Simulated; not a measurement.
# Cl6Ru2, r2SCAN0: a self-consistent calculation at fixed positions

Program: an electronic-structure code (development build), plane waves with its own PAW datasets. The cell is strained, with displaced atoms. It was generated, and needn't be a real material.

## Input

Lengths are in Å, energies in eV and positions fractional. Keys for the starting density, mixing and convergence are left out.

```yaml
crystal:
  lattice:
    - [6.201762, 0.049539, -0.191495]
    - [-3.057979, 5.080298, 0.110637]
    - [-0.176738, 0.015867, 5.727712]
  atoms:
    - { symbol: Cl, position: [0.305974, 0.988969, 0.2395] }
    - { symbol: Cl, position: [0.304695, 0.300097, 0.736883] }
    - { symbol: Cl, position: [0.998298, 0.308812, 0.234194] }
    - { symbol: Cl, position: [0.682167, 0.01401, 0.747656] }
    - { symbol: Cl, position: [0.674378, 0.667171, 0.242092] }
    - { symbol: Cl, position: [0.978542, 0.67773, 0.739925] }
    - { symbol: Ru, position: [0.97261, 0.984573, 0.020856] }
    - { symbol: Ru, position: [0.988545, 0.979389, 0.490839] }
kpoints:
  mp_grid: { grid: [2, 2, 2], shift: [0, 0, 0] }
magnetization:
  spin_polarized: false
scf:
  occupations: { method: fermi_dirac }
hamiltonian:
  pseudopotentials: { kind: paw }
  xc: r2scan0
basis:
  ecutwfc: 500
```

## Result

The hybrid ran on the mesh above. Its free energy and density were then corrected to a 4×4×3 mesh, by adding the change that an r2SCAN run showed between the two meshes.

- Free energy: -18284.0925 eV per cell, -2285.5116 eV per atom (its zero depends on the PAW datasets)
- Valence electrons: 74
- k-points at the start of the run: 8
- Spin: not polarised

Electrons near each atom are the smooth valence density's integral over a sphere (radii in Å: Cl 1.28, Ru 1.40). The spheres may overlap, only waves up to 11 Å⁻¹ are summed, and the values aren't ionic charges.

| Atom | Electrons |
|---|---|
| Cl 1 | 6.23 |
| Cl 2 | 6.24 |
| Cl 3 | 6.32 |
| Cl 4 | 6.21 |
| Cl 5 | 6.33 |
| Cl 6 | 6.33 |
| Ru 7 | 15.22 |
| Ru 8 | 15.20 |

Long-wave Fourier components of the smooth valence density, as the integral over the cell of the density times exp(-iG·r), in electrons:

| h k l | d, Å | Re | Im |
|---|---|---|---|
| 0 0 1 | 5.719 | 0.21 | -2.51 |
| 1 0 0 | 5.334 | 28.7 | 3.55 |
| 1 -1 0 | 5.256 | 28.6 | -0.51 |
| 0 1 0 | 5.104 | 28.0 | 2.20 |
| 1 0 -1 | 4.002 | 0.22 | 3.37 |
| 1 -1 -1 | 3.982 | -0.85 | 4.30 |
| 0 1 1 | 3.821 | 1.06 | -2.17 |
| 1 0 1 | 3.807 | -0.45 | -0.69 |
| 0 1 -1 | 3.796 | -0.72 | 1.22 |
| 1 -1 1 | 3.767 | -0.01 | -0.46 |
| 2 -1 0 | 3.096 | 9.77 | 1.80 |
| 1 1 0 | 3.003 | 8.71 | 3.25 |
| 1 -2 0 | 2.962 | 7.52 | -1.68 |
| 0 0 2 | 2.860 | -1.51 | -3.83 |

This state isn't known to be the ground state.
